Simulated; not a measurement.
# PbPd, a composed functional: a self-consistent calculation at fixed positions

Program: an electronic-structure code (development build), plane waves with its own PAW datasets. The cell is a known structure type with other elements put in, then strained and with its atoms displaced. It was generated, and needn't be a real material.

## Input

Lengths are in Å, energies in eV and positions fractional. Keys for the starting density, mixing and convergence are left out.

```yaml
crystal:
  lattice:
    - [3.6957, 0.028214, -0.016582]
    - [0.028214, 3.71933, 0.03577]
    - [-0.016582, 0.03577, 3.731438]
  atoms:
    - { symbol: Pb, position: [0.087002, 0.096666, 0.966847] }
    - { symbol: Pd, position: [0.579302, 0.524355, 0.531152] }
kpoints:
  mp_grid: { grid: [5, 5, 5], shift: [0.5, 0.0, 0.5] }
magnetization:
  spin_polarized: false
scf:
  occupations: { method: fermi_dirac }
  lower_state_search: "off"
hamiltonian:
  pseudopotentials: { kind: paw }
  xc: { exchange: { slater: 0.48, rpw86: 0.52 }, correlation: pbesol }
basis:
  ecutwfc: 420
```

## Result

- Free energy: -18692.2714 eV per cell, -9346.1357 eV per atom (its zero depends on the PAW datasets)
- Energy extrapolated to zero smearing: -18692.2553 eV per cell
- Valence electrons: 32
- k-points at the start of the run: 63
- Spin: not polarised

Electrons near each atom are the smooth valence density's integral over a sphere (radii in Å: Pb 1.40, Pd 1.40). The spheres may overlap, only waves up to 11 Å⁻¹ are summed, and the values aren't ionic charges.

| Atom | Electrons |
|---|---|
| Pb 1 | 11.91 |
| Pd 2 | 17.04 |

Long-wave Fourier components of the smooth valence density, as the integral over the cell of the density times exp(-iG·r), in electrons:

| h k l | d, Å | Re | Im |
|---|---|---|---|
| 0 0 1 | 3.731 | -4.37 | 4.51 |
| 0 1 0 | 3.719 | -5.90 | -3.11 |
| 1 0 0 | 3.695 | -4.12 | 1.75 |
| 0 1 1 | 2.659 | 15.8 | -6.10 |
| 1 1 0 | 2.642 | 10.9 | -12.2 |
| 1 0 -1 | 2.638 | 14.6 | -7.47 |
| 1 0 1 | 2.614 | 13.9 | -8.72 |
| 0 1 -1 | 2.609 | 14.6 | -4.11 |
| 1 -1 0 | 2.601 | 15.9 | -3.11 |
| 1 1 1 | 2.163 | -2.62 | 2.25 |
| 1 -1 -1 | 2.154 | -3.35 | 0.52 |
| 1 1 -1 | 2.149 | -6.36 | -1.11 |
| 1 -1 1 | 2.114 | -2.35 | 5.37 |
| 0 0 2 | 1.865 | 9.56 | -1.04 |

This state isn't known to be the ground state.
